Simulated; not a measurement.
# SrSn2Ag2, PBEsol: a self-consistent calculation at fixed positions

Program: an electronic-structure code (development build), plane waves with its own PAW datasets. The cell is strained, with displaced atoms. It was generated, and needn't be a real material.

## Input

Lengths are in Å, energies in eV and positions fractional. Keys for the starting density, mixing and convergence are left out.

```yaml
crystal:
  lattice:
    - [0.138661, 4.588427, -0.19239]
    - [4.736285, 0.138661, 0.09087]
    - [2.323351, 2.605165, -5.965889]
  atoms:
    - { symbol: Sr, position: [0.008607, 0.002374, 0.991423] }
    - { symbol: Sn, position: [0.359977, 0.390284, 0.256221] }
    - { symbol: Sn, position: [0.621601, 0.612668, 0.765265] }
    - { symbol: Ag, position: [0.757879, 0.254258, 0.497732] }
    - { symbol: Ag, position: [0.259247, 0.741931, 0.515001] }
kpoints:
  mp_grid: { grid: [4, 4, 3], shift: [0.0, 0.5, 0.0] }
magnetization:
  spin_polarized: false
scf:
  occupations: { method: gaussian, width: 0.0281 }
  lower_state_search: "off"
hamiltonian:
  pseudopotentials: { kind: paw }
  xc: pbesol
basis:
  ecutwfc: 420
```

## Result

- Free energy: -30437.8573 eV per cell, -6087.5715 eV per atom (its zero depends on the PAW datasets)
- Energy extrapolated to zero smearing: -30437.8566 eV per cell
- Valence electrons: 76
- k-points at the start of the run: 24
- Spin: not polarised

Electrons near each atom are the smooth valence density's integral over a sphere (radii in Å: Sr 1.40, Sn 1.40, Ag 1.40). The spheres may overlap, only waves up to 11 Å⁻¹ are summed, and the values aren't ionic charges.

| Atom | Electrons |
|---|---|
| Sr 1 | 8.00 |
| Sn 2 | 12.36 |
| Sn 3 | 12.34 |
| Ag 4 | 18.14 |
| Ag 5 | 18.12 |

Long-wave Fourier components of the smooth valence density, as its integral over the cell times exp(-iG·r), in electrons:

| h k l | d, Å | Re | Im |
|---|---|---|---|
| 0 0 1 | 5.896 | -25.4 | 1.73 |
| 0 1 0 | 4.453 | -10.9 | 0.04 |
| 1 0 1 | 4.388 | -7.52 | -0.02 |
| 0 1 1 | 4.325 | -7.95 | 1.34 |
| 1 0 0 | 4.145 | -7.81 | -1.14 |
| 1 1 1 | 3.392 | -4.06 | 1.83 |
| 1 -1 0 | 3.188 | -4.45 | 2.69 |
| 1 0 2 | 3.113 | 12.6 | -0.18 |
| 0 1 -1 | 3.087 | 17.5 | 0.40 |
| 1 1 2 | 2.982 | 29.5 | -2.88 |
| 0 1 2 | 2.961 | 17.8 | -1.38 |
| 0 0 2 | 2.948 | 13.2 | 0.69 |
| 1 -1 1 | 2.913 | 31.2 | -2.54 |
| 1 1 0 | 2.900 | 29.7 | -1.30 |

This state isn't known to be the ground state.
